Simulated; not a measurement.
# C2K2Ir, a composed functional: a self-consistent calculation at fixed positions

Program: an electronic-structure code (development build), plane waves with its own PAW datasets. The cell is a known structure type with other elements put in, then strained and with its atoms displaced. It was generated, and needn't be a real material.

## Input

Lengths are in Å, energies in eV and positions fractional. Keys for the starting density, mixing and convergence are left out.

```yaml
crystal:
  lattice:
    - [5.370979, -0.050559, 0.131374]
    - [-2.729274, 4.560385, -0.095107]
    - [0.122024, -0.031554, 4.98679]
  atoms:
    - { symbol: C, position: [0.005812, 0.007732, 0.380179] }
    - { symbol: C, position: [0.996732, 0.990375, 0.622249] }
    - { symbol: K, position: [0.324819, 0.651211, 0.272911] }
    - { symbol: K, position: [0.654478, 0.326912, 0.744521] }
    - { symbol: Ir, position: [0.011793, 0.008535, 0.007585] }
kpoints:
  mp_grid: { grid: [4, 4, 4], shift: [0.5, 0.5, 0.0] }
magnetization:
  spin_polarized: false
scf:
  occupations: { method: fermi_dirac, width: 0.1023 }
  lower_state_search: "off"
hamiltonian:
  pseudopotentials: { kind: paw }
  xc: { exchange: r2scan, correlation: pbesol }
basis:
  ecutwfc: 500
```

## Result

- Free energy: -15557.6676 eV per cell, -3111.5335 eV per atom (its zero depends on the PAW datasets)
- Energy extrapolated to zero smearing: -15557.6670 eV per cell
- Valence electrons: 43
- k-points at the start of the run: 32
- Spin: not polarised

Electrons near each atom are the smooth valence density's integral over a sphere (radii in Å: C 1.06, K 1.40, Ir 1.40). The spheres may overlap, only waves up to 11 Å⁻¹ are summed, and the values aren't ionic charges.

| Atom | Electrons |
|---|---|
| C 1 | 4.63 |
| C 2 | 4.54 |
| K 3 | 7.85 |
| K 4 | 7.85 |
| Ir 5 | 16.41 |

Long-wave Fourier components of the smooth valence density, as its integral over the cell times exp(-iG·r), in electrons:

| h k l | d, Å | Re | Im |
|---|---|---|---|
| 0 0 1 | 4.982 | 8.05 | -0.57 |
| 1 -1 0 | 4.656 | 13.9 | -0.35 |
| 1 0 0 | 4.580 | 13.1 | -1.51 |
| 0 1 0 | 4.534 | 12.9 | -1.17 |
| 1 -1 1 | 3.487 | 18.1 | -1.31 |
| 1 0 1 | 3.433 | -1.99 | -1.39 |
| 0 1 -1 | 3.374 | -1.41 | -1.20 |
| 0 1 1 | 3.333 | 16.9 | -0.98 |
| 1 -1 -1 | 3.322 | -2.19 | -0.14 |
| 1 0 -1 | 3.314 | 17.1 | 0.90 |
| 2 -1 0 | 2.683 | 21.7 | -0.37 |
| 1 -2 0 | 2.655 | 21.5 | -0.43 |
| 1 1 0 | 2.613 | 20.9 | 0.08 |
| 0 0 2 | 2.491 | 0.12 | 0.09 |

This state isn't known to be the ground state.
